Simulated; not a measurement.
# Ge4Pt4, PBE0: a self-consistent calculation at fixed positions

Program: an electronic-structure code (development build), plane waves with its own PAW datasets. The cell is a known structure type with other elements put in, at an estimated volume. It was generated, and needn't be a real material.

## Input

Lengths are in Å, energies in eV and positions fractional. Keys for the starting density, mixing and convergence are left out.

```yaml
crystal:
  lattice:
    - [5.883468, 0.0, 0.0]
    - [0.0, 3.542088, 0.0]
    - [0.0, 0.0, 6.368839]
  atoms:
    - { symbol: Ge, position: [0.19, 0.25, 0.575] }
    - { symbol: Ge, position: [0.31, 0.75, 0.075] }
    - { symbol: Ge, position: [0.69, 0.25, 0.925] }
    - { symbol: Ge, position: [0.81, 0.75, 0.425] }
    - { symbol: Pt, position: [0.005, 0.25, 0.188] }
    - { symbol: Pt, position: [0.495, 0.75, 0.688] }
    - { symbol: Pt, position: [0.505, 0.25, 0.312] }
    - { symbol: Pt, position: [0.995, 0.75, 0.812] }
kpoints:
  mp_grid: { grid: [2, 4, 2], shift: [0, 0, 0] }
magnetization:
  spin_polarized: false
scf:
  occupations: { method: fermi_dirac }
hamiltonian:
  pseudopotentials: { kind: paw }
  xc: pbe0
basis:
  ecutwfc: 420
```

## Result

The hybrid ran on the mesh above. Its free energy and density were then corrected to a 3×5×3 mesh, by adding the change that a PBE run showed between the two meshes.

- Free energy: -67277.2790 eV per cell, -8409.6599 eV per atom (its zero depends on the PAW datasets)
- Valence electrons: 128
- k-points at the start of the run: 12
- Spin: not polarised

Electrons near each atom are the smooth valence density's integral over a sphere (radii in Å: Ge 1.40, Pt 1.40). The spheres may overlap, only waves up to 11 Å⁻¹ are summed, and the values aren't ionic charges.

| Atom | Electrons |
|---|---|
| Ge 1 | 13.08 |
| Ge 2 | 13.08 |
| Ge 3 | 13.08 |
| Ge 4 | 13.08 |
| Pt 5 | 17.19 |
| Pt 6 | 17.19 |
| Pt 7 | 17.19 |
| Pt 8 | 17.19 |

Long-wave Fourier components of the smooth valence density, as its integral over the cell times exp(-iG·r), in electrons:

| h k l | d, Å | Re | Im |
|---|---|---|---|
| 1 0 1 | 4.322 | 6.28 | 0.00 |
| 1 0 -1 | 4.322 | 6.28 | 0.00 |
| 0 0 2 | 3.184 | -9.34 | 0.00 |
| 0 1 1 | 3.095 | -23.6 | 0.00 |
| 0 1 -1 | 3.095 | 23.6 | 0.00 |
| 2 0 0 | 2.942 | 14.9 | 0.00 |
| 1 0 2 | 2.800 | -28.6 | 0.00 |
| 1 0 -2 | 2.800 | 28.6 | 0.00 |
| 1 1 1 | 2.740 | 29.7 | 0.00 |
| 1 1 -1 | 2.740 | 29.7 | 0.00 |
| 1 -1 1 | 2.740 | -29.7 | 0.00 |
| 1 -1 -1 | 2.740 | -29.7 | 0.00 |
| 2 0 1 | 2.671 | 8.95 | 0.00 |
| 2 0 -1 | 2.671 | -8.95 | 0.00 |

This state isn't known to be the ground state.
